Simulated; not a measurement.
# Sn6Yb2, PBE: a self-consistent calculation at fixed positions

Program: an electronic-structure code (development build), plane waves with its own PAW datasets. The cell matches entry 1541075 of the Crystallography Open Database, at 1.045 times its volume per atom.

## Input

Lengths are in Å, energies in eV and positions fractional. Keys for the starting density, mixing and convergence are left out.

```yaml
crystal:
  lattice:
    - [4.7519071, 0.0, 0.0]
    - [0.0, 9.5038142, 0.0]
    - [0.0, 0.0, 4.7519071]
  atoms:
    - { symbol: Sn, position: [0.0, 0.25, 0.5] }
    - { symbol: Sn, position: [0.0, 0.75, 0.5] }
    - { symbol: Sn, position: [0.5, 0.0, 0.5] }
    - { symbol: Sn, position: [0.5, 0.5, 0.5] }
    - { symbol: Sn, position: [0.5, 0.25, 0.0] }
    - { symbol: Sn, position: [0.5, 0.75, 0.0] }
    - { symbol: Yb, position: [0.0, 0.0, 0.0] }
    - { symbol: Yb, position: [0.0, 0.5, 0.0] }
kpoints:
  mp_grid: { grid: [4, 2, 4], shift: [0.0, 0.5, 0.0] }
magnetization:
  spin_polarized: true
scf:
  occupations: { method: fermi_dirac, width: 0.1063 }
hamiltonian:
  pseudopotentials: { kind: paw }
  xc: pbe
basis:
  ecutwfc: 420
```

## Result

- Free energy: -63738.7737 eV per cell, -7967.3467 eV per atom (its zero depends on the PAW datasets)
- Energy extrapolated to zero smearing: -63738.6875 eV per cell
- Valence electrons: 132
- k-points at the start of the run: 6
- Spin: collinear, with every site's spin moment under 0.01 μB

Electrons near each atom are the smooth valence density's integral over a sphere (radii in Å: Sn 1.40, Yb 1.40). The spheres may overlap, only waves up to 11 Å⁻¹ are summed, and the values aren't ionic charges.

| Atom | Electrons |
|---|---|
| Sn 1 | 12.18 |
| Sn 2 | 12.18 |
| Sn 3 | 12.18 |
| Sn 4 | 12.18 |
| Sn 5 | 12.18 |
| Sn 6 | 12.18 |
| Yb 7 | 22.03 |
| Yb 8 | 22.03 |

Long-wave Fourier components of the smooth valence density, as its integral over the cell times exp(-iG·r), in electrons:

| h k l | d, Å | Re | Im |
|---|---|---|---|
| 0 0 1 | 4.752 | 18.3 | 0.00 |
| 0 2 0 | 4.752 | 18.3 | 0.00 |
| 1 0 0 | 4.752 | 18.3 | 0.00 |
| 0 2 1 | 3.360 | 17.0 | 0.00 |
| 0 2 -1 | 3.360 | 17.0 | 0.00 |
| 1 0 1 | 3.360 | 17.0 | 0.00 |
| 1 0 -1 | 3.360 | 17.0 | 0.00 |
| 1 2 0 | 3.360 | 17.0 | 0.00 |
| 1 -2 0 | 3.360 | 17.0 | 0.00 |
| 1 2 1 | 2.744 | 75.9 | 0.00 |
| 1 2 -1 | 2.744 | 75.9 | 0.00 |
| 1 -2 1 | 2.744 | 75.9 | 0.00 |
| 1 -2 -1 | 2.744 | 75.9 | 0.00 |
| 0 0 2 | 2.376 | 66.6 | 0.00 |

This state isn't known to be the ground state.
